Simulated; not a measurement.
# Be2Ni2, PBE with spin-orbit coupling: a self-consistent calculation at fixed positions

Program: an electronic-structure code (development build), plane waves with its own PAW datasets. The cell is a known structure type with other elements put in, at an estimated volume. It was generated, and needn't be a real material.

## Input

Lengths are in Å, energies in eV and positions fractional. Keys for the starting density, mixing and convergence are left out.

```yaml
crystal:
  lattice:
    - [2.88581438, 0.0, 0.0]
    - [-1.44290669, 2.49918944, 0.0]
    - [0.0, 0.0, 4.686328]
  atoms:
    - { symbol: Be, position: [0.33333, 0.66667, 0.0] }
    - { symbol: Be, position: [0.66666, 0.33333, 0.5] }
    - { symbol: Ni, position: [0.33333, 0.66667, 0.3775], spin: 2, spin_axis: [0.0, 0.0, 1.0] }
    - { symbol: Ni, position: [0.66666, 0.33333, 0.8775], spin: 2, spin_axis: [0.0, 0.0, 1.0] }
kpoints:
  mp_grid: { grid: [7, 7, 4], shift: [0.0, 0.0, 0.5] }
magnetization:
  noncollinear: true
  spin_orbit: true
scf:
  occupations: { method: fermi_dirac }
hamiltonian:
  pseudopotentials: { kind: paw_fr }
  xc: pbe
basis:
  ecutwfc: 420
```

## Result

- Free energy: -11858.7808 eV per cell, -2964.6952 eV per atom (its zero depends on the PAW datasets)
- Energy extrapolated to zero smearing: -11858.7655 eV per cell
- Valence electrons: 40
- k-points at the start of the run: 18
- Spin: spinor wavefunctions, with every site's spin moment under 0.01 μB

Electrons near each atom are the smooth valence density's integral over a sphere (radii in Å: Be 1.31, Ni 1.38). The spheres may overlap, only waves up to 11 Å⁻¹ are summed, and the values aren't ionic charges.

| Atom | Electrons |
|---|---|
| Be 1 | 5.13 |
| Be 2 | 5.13 |
| Ni 3 | 18.41 |
| Ni 4 | 18.41 |

Long-wave Fourier components of the smooth valence density, as its integral over the cell times exp(-iG·r), in electrons:

| h k l | d, Å | Re | Im |
|---|---|---|---|
| 0 1 0 | 2.499 | -12.7 | 0.00 |
| 1 0 0 | 2.499 | -12.7 | 0.00 |
| 1 -1 0 | 2.499 | -12.7 | 0.00 |
| 0 0 2 | 2.343 | 1.36 | 23.6 |
| 1 0 1 | 2.205 | -13.6 | 13.7 |
| 1 0 -1 | 2.205 | 13.6 | 13.7 |
| 0 1 1 | 2.205 | 13.6 | -13.7 |
| 0 1 -1 | 2.205 | -13.6 | -13.7 |
| 1 -1 1 | 2.205 | 13.6 | -13.7 |
| 1 -1 -1 | 2.205 | -13.6 | -13.7 |
| 0 1 2 | 1.709 | -0.26 | -9.10 |
| 0 1 -2 | 1.709 | -0.26 | 9.10 |
| 1 0 2 | 1.709 | -0.26 | -9.10 |
| 1 0 -2 | 1.709 | -0.26 | 9.10 |

This state isn't known to be the ground state.
